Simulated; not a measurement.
# Eu4Pd4Ca4, PBE: a self-consistent calculation at fixed positions

Program: an electronic-structure code (development build), plane waves with its own PAW datasets. The cell is a known structure type with other elements put in, then strained and with its atoms displaced. It was generated, and needn't be a real material.

## Input

Lengths are in Å, energies in eV and positions fractional. Keys for the starting density, mixing and convergence are left out.

```yaml
crystal:
  lattice:
    - [6.66838, 0.107964, -0.08887]
    - [0.107178, 6.349804, 0.065917]
    - [-2.766672, 0.032218, 7.351491]
  atoms:
    - { symbol: Eu, position: [0.322342, 0.129995, 0.113825] }
    - { symbol: Eu, position: [0.17964, 0.634834, 0.39278] }
    - { symbol: Eu, position: [0.677212, 0.870366, 0.884614] }
    - { symbol: Eu, position: [0.799769, 0.366543, 0.613199] }
    - { symbol: Pd, position: [0.92642, 0.105794, 0.313025] }
    - { symbol: Pd, position: [0.575704, 0.597913, 0.179712] }
    - { symbol: Pd, position: [0.06913, 0.901577, 0.686264] }
    - { symbol: Pd, position: [0.435219, 0.406894, 0.818221] }
    - { symbol: Ca, position: [0.311432, 0.14572, 0.552409] }
    - { symbol: Ca, position: [0.18542, 0.63549, 0.940432] }
    - { symbol: Ca, position: [0.683793, 0.851725, 0.438997] }
    - { symbol: Ca, position: [0.825515, 0.379203, 0.064375] }
kpoints:
  mp_grid: { grid: [3, 3, 3], shift: [0.5, 0.0, 0.5] }
magnetization:
  spin_polarized: false
scf:
  occupations: { method: fermi_dirac }
  lower_state_search: "off"
hamiltonian:
  pseudopotentials: { kind: paw }
  xc: pbe
basis:
  ecutwfc: 420
```

## Result

- Free energy: -70198.9557 eV per cell, -5849.9130 eV per atom (its zero depends on the PAW datasets)
- Energy extrapolated to zero smearing: -70197.0769 eV per cell
- Valence electrons: 180
- k-points at the start of the run: 14
- Spin: not polarised

Electrons near each atom are the smooth valence density's integral over a sphere (radii in Å: Eu 1.40, Pd 1.40, Ca 1.40). The spheres may overlap, only waves up to 11 Å⁻¹ are summed, and the values aren't ionic charges.

| Atom | Electrons |
|---|---|
| Eu 1 | 14.72 |
| Eu 2 | 14.72 |
| Eu 3 | 14.71 |
| Eu 4 | 14.71 |
| Pd 5 | 17.33 |
| Pd 6 | 17.38 |
| Pd 7 | 17.33 |
| Pd 8 | 17.34 |
| Ca 9 | 8.77 |
| Ca 10 | 8.83 |
| Ca 11 | 8.79 |
| Ca 12 | 8.86 |

Long-wave Fourier components of the smooth valence density, as its integral over the cell times exp(-iG·r), in electrons:

| h k l | d, Å | Re | Im |
|---|---|---|---|
| 0 0 1 | 7.313 | 0.38 | -0.09 |
| 0 1 0 | 6.346 | -1.72 | 0.49 |
| 1 0 0 | 6.206 | -1.59 | 1.74 |
| 1 0 -1 | 5.915 | -30.9 | 1.42 |
| 0 1 1 | 4.845 | -12.7 | 0.61 |
| 0 1 -1 | 4.743 | -10.1 | 0.65 |
| 1 1 0 | 4.525 | 22.0 | -1.08 |
| 1 1 -1 | 4.370 | 9.05 | -4.02 |
| 1 -1 0 | 4.354 | 21.2 | -1.76 |
| 1 -1 -1 | 4.286 | -8.64 | -0.24 |
| 1 0 1 | 4.057 | -21.6 | -1.19 |
| 1 0 -2 | 3.818 | -2.33 | -2.70 |
| 0 0 2 | 3.656 | -9.94 | -0.18 |
| 1 1 1 | 3.477 | -32.0 | 1.49 |

This state isn't known to be the ground state.
